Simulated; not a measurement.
# PdCe, r2SCANh: a self-consistent calculation at fixed positions

Program: an electronic-structure code (development build), plane waves with its own PAW datasets. The cell is a known structure type with other elements put in, at an estimated volume. It was generated, and needn't be a real material.

## Input

Lengths are in Å, energies in eV and positions fractional. Keys for the starting density, mixing and convergence are left out.

```yaml
crystal:
  lattice:
    - [3.695322, 0.0, 0.0]
    - [0.0, 3.695322, 0.0]
    - [0.0, 0.0, 3.695322]
  atoms:
    - { symbol: Pd, position: [0.0, 0.0, 0.0], spin: 1.0 }
    - { symbol: Ce, position: [0.5, 0.5, 0.5], spin: -1.0 }
kpoints:
  mp_grid: { grid: [5, 5, 5], shift: [0, 0, 0] }
magnetization:
  spin_polarized: true
scf:
  occupations: { method: gaussian, width: 0.0162 }
hamiltonian:
  pseudopotentials: { kind: paw }
  xc: r2scanh
basis:
  ecutwfc: 500
```

## Result

- Free energy: -13575.9900 eV per cell, -6787.9950 eV per atom (its zero depends on the PAW datasets)
- Energy extrapolated to zero smearing: -13575.9898 eV per cell
- Valence electrons: 30
- k-points at the start of the run: 10
- Spin: collinear
- Total spin moment of the cell: about -1.5 μB

Electrons near each atom are the smooth valence density's integral over a sphere (radii in Å: Pd 1.40, Ce 1.40). The spheres may overlap, only waves up to 11 Å⁻¹ are summed, and the values aren't ionic charges. The spin moments are the program's own, from other spheres that don't overlap.

| Atom | Electrons | Spin moment, μB |
|---|---|---|
| Pd 1 | 17.29 | -0.08 |
| Ce 2 | 9.27 | -1.15 |

Long-wave Fourier components of the smooth valence density, as the integral over the cell of the density times exp(-iG·r), in electrons:

| h k l | d, Å | Re | Im |
|---|---|---|---|
| 0 0 1 | 3.695 | 7.40 | 0.00 |
| 0 1 0 | 3.695 | 7.40 | 0.00 |
| 1 0 0 | 3.695 | 7.40 | 0.00 |
| 0 1 1 | 2.613 | 13.8 | 0.00 |
| 0 1 -1 | 2.613 | 13.8 | 0.00 |
| 1 0 1 | 2.613 | 13.8 | 0.00 |
| 1 0 -1 | 2.613 | 13.8 | 0.00 |
| 1 1 0 | 2.613 | 13.8 | 0.00 |
| 1 -1 0 | 2.613 | 13.8 | 0.00 |
| 1 1 1 | 2.134 | 5.93 | 0.00 |
| 1 1 -1 | 2.134 | 5.97 | 0.00 |
| 1 -1 1 | 2.134 | 5.97 | 0.00 |
| 1 -1 -1 | 2.134 | 5.97 | 0.00 |
| 0 0 2 | 1.848 | 7.49 | 0.00 |

This state isn't known to be the ground state. A hybrid can settle in a wrong state on a partly filled d or f shell, so these values are doubtful.
